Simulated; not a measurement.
# Mg3Tl3Ce3, PBE +U: a self-consistent calculation at fixed positions

Program: an electronic-structure code (development build), plane waves with its own PAW datasets. The cell is strained, with displaced atoms. It was generated, and needn't be a real material.

## Input

Lengths are in Å, energies in eV and positions fractional. Keys for the starting density, mixing and convergence are left out.

```yaml
crystal:
  lattice:
    - [3.977345, 6.820824, -0.007498]
    - [-3.771019, 6.701701, -0.138076]
    - [0.079914, -0.051437, 4.725245]
  atoms:
    - { symbol: Mg, position: [0.768461, 0.215564, 0.521287] }
    - { symbol: Mg, position: [0.186158, 0.075154, 0.564346] }
    - { symbol: Mg, position: [0.022111, 0.784591, 0.473295] }
    - { symbol: Tl, position: [0.998969, 0.996618, 0.008974] }
    - { symbol: Tl, position: [0.612588, 0.701885, 0.468914] }
    - { symbol: Tl, position: [0.331565, 0.346659, 0.530129] }
    - { symbol: Ce, position: [0.461582, 0.546639, 0.980846], spin: 1.0 }
    - { symbol: Ce, position: [0.59554, 0.988253, 0.028031], spin: -1.0 }
    - { symbol: Ce, position: [0.006028, 0.42288, 0.982812], spin: 1.0 }
kpoints:
  mp_grid: { grid: [3, 3, 4], shift: [0.0, 0.5, 0.0] }
magnetization:
  spin_polarized: true
scf:
  occupations: { method: fermi_dirac, width: 0.0455 }
hamiltonian:
  pseudopotentials: { kind: paw }
  xc: pbe
  hubbard:
    projectors: all-electron-ortho-atomic
    sites: [{ species: Ce, l: f, u_eff: 2.35 }]
basis:
  ecutwfc: 420
```

## Result

- Free energy: -59830.4498 eV per cell, -6647.8278 eV per atom (its zero depends on the PAW datasets)
- Energy extrapolated to zero smearing: -59830.4397 eV per cell
- Valence electrons: 105
- k-points at the start of the run: 19
- Spin: collinear
- Total spin moment of the cell: about 1.0 μB

Electrons near each atom are the smooth valence density's integral over a sphere (radii in Å: Mg 1.40, Tl 1.40, Ce 1.40). The spheres may overlap, only waves up to 11 Å⁻¹ are summed, and the values aren't ionic charges. The spin moments are the program's own, from other spheres that don't overlap.

| Atom | Electrons | Spin moment, μB |
|---|---|---|
| Mg 1 | 8.98 | 0.00 |
| Mg 2 | 9.00 | 0.00 |
| Mg 3 | 8.95 | 0.00 |
| Tl 4 | 11.50 | 0.00 |
| Tl 5 | 11.46 | 0.00 |
| Tl 6 | 11.49 | 0.00 |
| Ce 7 | 9.32 | 0.99 |
| Ce 8 | 9.30 | -1.02 |
| Ce 9 | 9.29 | 1.01 |

Long-wave Fourier components of the smooth valence density, as its integral over the cell times exp(-iG·r), in electrons:

| h k l | d, Å | Re | Im |
|---|---|---|---|
| 1 0 0 | 6.810 | 3.04 | -0.23 |
| 1 1 0 | 6.758 | 6.06 | 0.64 |
| 0 1 0 | 6.630 | 5.34 | -3.40 |
| 0 0 1 | 4.722 | -10.7 | 2.85 |
| 2 1 0 | 3.948 | 12.4 | 6.14 |
| 0 1 -1 | 3.922 | -6.03 | 2.50 |
| 1 0 1 | 3.915 | 8.10 | 4.70 |
| 1 1 -1 | 3.912 | -1.08 | -1.33 |
| 1 -1 0 | 3.871 | 19.2 | 5.68 |
| 1 0 -1 | 3.847 | -2.11 | 2.81 |
| 1 2 0 | 3.842 | 9.81 | -1.59 |
| 1 1 1 | 3.831 | 3.07 | 0.59 |
| 0 1 1 | 3.775 | 7.70 | 1.06 |
| 2 0 0 | 3.405 | 12.0 | -9.70 |

This state isn't known to be the ground state. An open f shell has many self-consistent states, and a run often ends in a higher one.
